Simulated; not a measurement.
# Be16O16, r2SCAN +U: a self-consistent calculation at fixed positions

Program: an electronic-structure code (development build), plane waves with its own PAW datasets. The cell is a slab in vacuum. It was generated, and needn't be a real material.

## Input

Lengths are in Å, energies in eV and positions fractional. Keys for the starting density, mixing and convergence are left out.

```yaml
crystal:
  lattice:
    - [10.87176993, 0.0, 0.0]
    - [-5.43588496, 9.41522894, 0.0]
    - [0.0, 0.0, 12.0]
  atoms:
    - { symbol: Be, position: [0.009519629, 0.004759814, 0.5] }
    - { symbol: Be, position: [0.0, 0.25, 0.5] }
    - { symbol: Be, position: [0.0, 0.5, 0.5] }
    - { symbol: Be, position: [0.0, 0.75, 0.5] }
    - { symbol: Be, position: [0.25, 0.0, 0.5] }
    - { symbol: Be, position: [0.25, 0.25, 0.5] }
    - { symbol: Be, position: [0.25, 0.5, 0.5] }
    - { symbol: Be, position: [0.25, 0.75, 0.5] }
    - { symbol: Be, position: [0.5, 0.0, 0.5] }
    - { symbol: Be, position: [0.5, 0.25, 0.5] }
    - { symbol: Be, position: [0.5, 0.5, 0.5] }
    - { symbol: Be, position: [0.5, 0.75, 0.5] }
    - { symbol: Be, position: [0.745240186, 0.004759814, 0.5] }
    - { symbol: Be, position: [0.75, 0.25, 0.5] }
    - { symbol: Be, position: [0.75, 0.5, 0.5] }
    - { symbol: Be, position: [0.745240186, 0.740480371, 0.5] }
    - { symbol: O, position: [0.083333333, 0.166666667, 0.5] }
    - { symbol: O, position: [0.083333333, 0.416666667, 0.5] }
    - { symbol: O, position: [0.083333333, 0.666666667, 0.5] }
    - { symbol: O, position: [0.083333333, 0.916666667, 0.5] }
    - { symbol: O, position: [0.333333333, 0.166666667, 0.5] }
    - { symbol: O, position: [0.333333333, 0.416666667, 0.5] }
    - { symbol: O, position: [0.333333333, 0.666666667, 0.5] }
    - { symbol: O, position: [0.333333333, 0.916666667, 0.5] }
    - { symbol: O, position: [0.583333333, 0.166666667, 0.5] }
    - { symbol: O, position: [0.583333333, 0.416666667, 0.5] }
    - { symbol: O, position: [0.583333333, 0.666666667, 0.5] }
    - { symbol: O, position: [0.583333333, 0.916666667, 0.5] }
    - { symbol: O, position: [0.833333333, 0.166666667, 0.5] }
    - { symbol: O, position: [0.833333333, 0.416666667, 0.5] }
    - { symbol: O, position: [0.833333333, 0.666666667, 0.5] }
    - { symbol: O, position: [0.833333333, 0.916666667, 0.5], spin: 1.0 }
kpoints:
  mp_grid: { grid: [2, 2, 1], shift: [0.0, 0.0, 0.0] }
magnetization:
  spin_polarized: true
scf:
  occupations: { method: gaussian, width: 0.0119 }
hamiltonian:
  pseudopotentials: { kind: paw }
  xc: r2scan
  hubbard:
    projectors: all-electron-ortho-atomic
    sites: [{ species: O, l: p, u_eff: 5.22 }]
basis:
  ecutwfc: 500
total_charge: 1
```

## Result

- Free energy: -10617.4798 eV per cell, -331.7962 eV per atom (its zero depends on the PAW datasets)
- Energy extrapolated to zero smearing: -10617.4798 eV per cell
- Valence electrons: 127
- k-points at the start of the run: 2
- Spin: collinear
- Total spin moment of the cell: about 1.0 μB

Electrons near each atom are the smooth valence density's integral over a sphere (radii in Å: Be 1.31, O 0.95). The spheres may overlap, only waves up to 11 Å⁻¹ are summed, and the values aren't ionic charges. The spin moments are the program's own, from other spheres that don't overlap.

| Atom | Electrons | Spin moment, μB |
|---|---|---|
| Be 1 | 4.36 | 0.00 |
| Be 2 | 4.32 | 0.00 |
| Be 3 | 4.33 | 0.00 |
| Be 4 | 4.32 | 0.00 |
| Be 5 | 4.32 | 0.00 |
| Be 6 | 4.32 | 0.00 |
| Be 7 | 4.33 | 0.00 |
| Be 8 | 4.33 | 0.00 |
| Be 9 | 4.32 | 0.00 |
| Be 10 | 4.32 | 0.00 |
| Be 11 | 4.32 | 0.00 |
| Be 12 | 4.32 | 0.00 |
| Be 13 | 4.36 | 0.00 |
| Be 14 | 4.32 | 0.00 |
| Be 15 | 4.32 | 0.00 |
| Be 16 | 4.36 | 0.00 |
| O 17 | 5.99 | 0.00 |
| O 18 | 5.97 | 0.00 |
| O 19 | 5.97 | 0.00 |
| O 20 | 5.99 | 0.00 |
| O 21 | 5.97 | 0.00 |
| O 22 | 5.97 | 0.00 |
| O 23 | 5.97 | 0.00 |
| O 24 | 5.97 | 0.00 |
| O 25 | 5.97 | 0.00 |
| O 26 | 5.97 | 0.00 |
| O 27 | 5.99 | 0.00 |
| O 28 | 5.99 | 0.00 |
| O 29 | 5.99 | 0.00 |
| O 30 | 5.97 | 0.00 |
| O 31 | 5.99 | 0.00 |
| O 32 | 5.60 | 0.69 |

Long-wave Fourier components of the smooth valence density, as its integral over the cell times exp(-iG·r), in electrons:

| h k l | d, Å | Re | Im |
|---|---|---|---|
| 0 0 1 | 12.000 | -123 | 0.00 |
| 0 1 0 | 9.415 | -0.54 | -0.34 |
| 1 0 0 | 9.415 | -0.34 | -0.54 |
| 1 -1 0 | 9.415 | -0.54 | -0.34 |
| 0 1 1 | 7.407 | 0.48 | 0.31 |
| 0 1 -1 | 7.407 | 0.48 | 0.31 |
| 1 0 1 | 7.407 | 0.31 | 0.48 |
| 1 0 -1 | 7.407 | 0.31 | 0.48 |
| 1 -1 1 | 7.407 | 0.48 | 0.31 |
| 1 -1 -1 | 7.407 | 0.48 | 0.31 |
| 0 0 2 | 6.000 | 113 | 0.00 |
| 1 1 0 | 5.436 | 0.00 | -0.65 |
| 1 -2 0 | 5.436 | -0.65 | 0.00 |
| 2 -1 0 | 5.436 | 0.00 | -0.65 |

This state isn't known to be the ground state.
